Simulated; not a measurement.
# CaF6Pd, r2SCAN: a self-consistent calculation at fixed positions

Program: an electronic-structure code (development build), plane waves with its own PAW datasets. The cell is strained, with displaced atoms. It was generated, and needn't be a real material.

## Input

Lengths are in Å, energies in eV and positions fractional. Keys for the starting density, mixing and convergence are left out.

```yaml
crystal:
  lattice:
    - [2.574838, 4.573657, 0.003896]
    - [-2.737375, 4.667497, 0.045406]
    - [-2.722093, 1.613782, 4.999055]
  atoms:
    - { symbol: Ca, position: [0.500152, 0.003264, 0.502336] }
    - { symbol: F, position: [0.244982, 0.840504, 0.785126] }
    - { symbol: F, position: [0.916116, 0.450887, 0.788295] }
    - { symbol: F, position: [0.634729, 0.113886, 0.789898] }
    - { symbol: F, position: [0.768207, 0.145539, 0.210533] }
    - { symbol: F, position: [0.088659, 0.54226, 0.196941] }
    - { symbol: F, position: [0.360141, 0.894742, 0.208805] }
    - { symbol: Pd, position: [0.987116, 0.022417, 0.989481] }
kpoints:
  mp_grid: { grid: [4, 5, 4], shift: [0.5, 0.0, 0.5] }
magnetization:
  spin_polarized: false
scf:
  occupations: { method: fermi_dirac }
  lower_state_search: "off"
hamiltonian:
  pseudopotentials: { kind: paw }
  xc: r2scan
basis:
  ecutwfc: 500
```

## Result

- Free energy: -13668.2853 eV per cell, -1708.5357 eV per atom (its zero depends on the PAW datasets)
- Energy extrapolated to zero smearing: -13668.2853 eV per cell
- Valence electrons: 70
- k-points at the start of the run: 40
- Spin: not polarised

Electrons near each atom are the smooth valence density's integral over a sphere (radii in Å: Ca 1.40, F 0.96, Pd 1.40). The spheres may overlap, only waves up to 11 Å⁻¹ are summed, and the values aren't ionic charges.

| Atom | Electrons |
|---|---|
| Ca 1 | 8.46 |
| F 2 | 6.69 |
| F 3 | 6.74 |
| F 4 | 6.73 |
| F 5 | 6.74 |
| F 6 | 6.68 |
| F 7 | 6.70 |
| Pd 8 | 17.92 |

Long-wave Fourier components of the smooth valence density, as its integral over the cell times exp(-iG·r), in electrons:

| h k l | d, Å | Re | Im |
|---|---|---|---|
| 0 0 1 | 4.969 | 17.1 | 1.27 |
| 0 1 1 | 4.484 | 8.75 | -1.47 |
| 1 1 0 | 4.399 | 8.89 | -0.71 |
| 1 0 0 | 4.329 | 10.3 | 0.74 |
| 1 1 1 | 3.944 | 22.9 | 0.44 |
| 0 1 0 | 3.927 | 24.5 | -2.17 |
| 1 0 -1 | 3.888 | 24.2 | 0.48 |
| 0 1 2 | 2.941 | 13.4 | 0.20 |
| 1 1 -1 | 2.886 | 13.7 | -1.16 |
| 1 0 1 | 2.868 | 14.3 | 0.94 |
| 1 2 1 | 2.705 | -0.18 | -2.15 |
| 1 -1 -1 | 2.655 | 1.08 | 2.97 |
| 2 1 0 | 2.624 | 1.08 | 0.24 |
| 1 1 2 | 2.517 | 4.43 | 1.74 |

This state isn't known to be the ground state.
